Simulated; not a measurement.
# TmIr2Rh3, r2SCAN: a self-consistent calculation at fixed positions

Program: an electronic-structure code (development build), plane waves with its own PAW datasets. The cell is a known structure type with other elements put in, at an estimated volume. It was generated, and needn't be a real material.

## Input

Lengths are in Å, energies in eV and positions fractional. Keys for the starting density, mixing and convergence are left out.

```yaml
crystal:
  lattice:
    - [2.73148372, 4.7310657, 0.0]
    - [-2.73148372, 4.7310657, 0.0]
    - [0.0, 0.0, 3.30448777]
  atoms:
    - { symbol: Tm, position: [0.0, 0.0, 0.0] }
    - { symbol: Ir, position: [0.3333, 0.3334, 0.0] }
    - { symbol: Ir, position: [0.6666, 0.6667, 0.0] }
    - { symbol: Rh, position: [0.5, 0.5, 0.5] }
    - { symbol: Rh, position: [0.5, 0.0, 0.5] }
    - { symbol: Rh, position: [0.0, 0.5, 0.5] }
kpoints:
  mp_grid: { grid: [4, 4, 5], shift: [0.0, 0.0, 0.5] }
magnetization:
  spin_polarized: true
scf:
  occupations: { method: fermi_dirac }
hamiltonian:
  pseudopotentials: { kind: paw }
  xc: r2scan
basis:
  ecutwfc: 500
```

## Result

- Free energy: -56059.2168 eV per cell, -9343.2028 eV per atom (its zero depends on the PAW datasets)
- Energy extrapolated to zero smearing: -56059.0962 eV per cell
- Valence electrons: 108
- k-points at the start of the run: 42 (the crystal's symmetry wasn't imposed)
- Spin: collinear
- Total spin moment of the cell: about 1.6 μB

Electrons near each atom are the smooth valence density's integral over a sphere (radii in Å: Tm 1.40, Ir 1.40, Rh 1.40). The spheres may overlap, only waves up to 11 Å⁻¹ are summed, and the values aren't ionic charges. The spin moments are the program's own, from other spheres that don't overlap.

| Atom | Electrons | Spin moment, μB |
|---|---|---|
| Tm 1 | 20.83 | 1.61 |
| Ir 2 | 17.30 | 0.02 |
| Ir 3 | 17.30 | 0.02 |
| Rh 4 | 17.46 | 0.01 |
| Rh 5 | 17.46 | 0.01 |
| Rh 6 | 17.46 | 0.01 |

Long-wave Fourier components of the smooth valence density, as its integral over the cell times exp(-iG·r), in electrons:

| h k l | d, Å | Re | Im |
|---|---|---|---|
| 0 1 0 | 4.731 | -8.33 | 0.00 |
| 1 0 0 | 4.731 | -8.33 | 0.00 |
| 1 1 0 | 4.731 | -8.32 | 0.00 |
| 0 0 1 | 3.304 | 3.72 | 0.00 |
| 1 -1 0 | 2.732 | 22.9 | 0.01 |
| 1 2 0 | 2.732 | 22.9 | -0.01 |
| 2 1 0 | 2.732 | 22.9 | 0.01 |
| 0 1 1 | 2.709 | 15.5 | 0.00 |
| 0 1 -1 | 2.709 | 15.5 | 0.00 |
| 1 0 1 | 2.709 | 15.5 | 0.00 |
| 1 0 -1 | 2.709 | 15.5 | 0.00 |
| 1 1 1 | 2.709 | 15.5 | 0.00 |
| 1 1 -1 | 2.709 | 15.5 | 0.00 |
| 0 2 0 | 2.365 | 31.0 | 0.00 |

This state isn't known to be the ground state. An open f shell has many self-consistent states, and a run often ends in a higher one.
